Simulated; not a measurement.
# Ca2Re2O8, r2SCAN: a self-consistent calculation at fixed positions

Program: an electronic-structure code (development build), plane waves with its own PAW datasets. The cell is a known structure type with other elements put in, at an estimated volume. It was generated, and needn't be a real material.

## Input

Lengths are in Å, energies in eV and positions fractional. Keys for the starting density, mixing and convergence are left out.

```yaml
crystal:
  lattice:
    - [-3.712775, 3.712775, 3.246758]
    - [3.712775, -3.712775, 3.246758]
    - [3.712775, 3.712775, -3.246758]
  atoms:
    - { symbol: Ca, position: [0.0, 0.0, 0.0] }
    - { symbol: Ca, position: [0.75, 0.25, 0.5] }
    - { symbol: Re, position: [0.5, 0.5, 0.0] }
    - { symbol: Re, position: [0.25, 0.75, 0.5] }
    - { symbol: O, position: [0.51, 0.34, 0.17] }
    - { symbol: O, position: [0.09, 0.42, 0.33] }
    - { symbol: O, position: [0.17, 0.34, 0.83] }
    - { symbol: O, position: [0.09, 0.76, 0.67] }
    - { symbol: O, position: [0.24, 0.91, 0.33] }
    - { symbol: O, position: [0.66, 0.49, 0.83] }
    - { symbol: O, position: [0.58, 0.91, 0.67] }
    - { symbol: O, position: [0.66, 0.83, 0.17] }
kpoints:
  mp_grid: { grid: [4, 4, 4], shift: [0.5, 0.5, 0.5] }
magnetization:
  spin_polarized: false
scf:
  occupations: { method: fermi_dirac }
  lower_state_search: "off"
hamiltonian:
  pseudopotentials: { kind: paw }
  xc: r2scan
basis:
  ecutwfc: 500
```

## Result

- Free energy: -29954.4792 eV per cell, -2496.2066 eV per atom (its zero depends on the PAW datasets)
- Energy extrapolated to zero smearing: -29954.3389 eV per cell
- Valence electrons: 98
- k-points at the start of the run: 11
- Spin: not polarised

Electrons near each atom are the smooth valence density's integral over a sphere (radii in Å: Ca 1.40, Re 1.40, O 0.95). The spheres may overlap, only waves up to 11 Å⁻¹ are summed, and the values aren't ionic charges.

| Atom | Electrons |
|---|---|
| Ca 1 | 8.38 |
| Ca 2 | 8.38 |
| Re 3 | 17.29 |
| Re 4 | 17.29 |
| O 5 | 5.99 |
| O 6 | 5.99 |
| O 7 | 5.99 |
| O 8 | 5.99 |
| O 9 | 5.99 |
| O 10 | 5.99 |
| O 11 | 5.99 |
| O 12 | 5.99 |

Long-wave Fourier components of the smooth valence density, as its integral over the cell times exp(-iG·r), in electrons:

| h k l | d, Å | Re | Im |
|---|---|---|---|
| 0 1 0 | 4.888 | -7.66 | 7.66 |
| 0 1 -1 | 4.888 | -7.66 | -7.66 |
| 1 0 0 | 4.888 | -7.66 | -7.66 |
| 1 0 -1 | 4.888 | -7.66 | 7.66 |
| 1 -1 1 | 3.713 | 41.5 | 0.00 |
| 1 -1 -1 | 3.713 | 41.5 | 0.00 |
| 0 1 1 | 2.957 | -9.88 | -9.88 |
| 0 1 -2 | 2.957 | -9.88 | 9.88 |
| 1 0 1 | 2.957 | -9.88 | 9.88 |
| 1 0 -2 | 2.957 | -9.88 | -9.88 |
| 1 -2 0 | 2.957 | -9.88 | 9.88 |
| 1 -2 1 | 2.957 | -9.88 | -9.88 |
| 2 -1 0 | 2.957 | -9.88 | 9.88 |
| 2 -1 -1 | 2.957 | -9.88 | -9.88 |

This state isn't known to be the ground state.
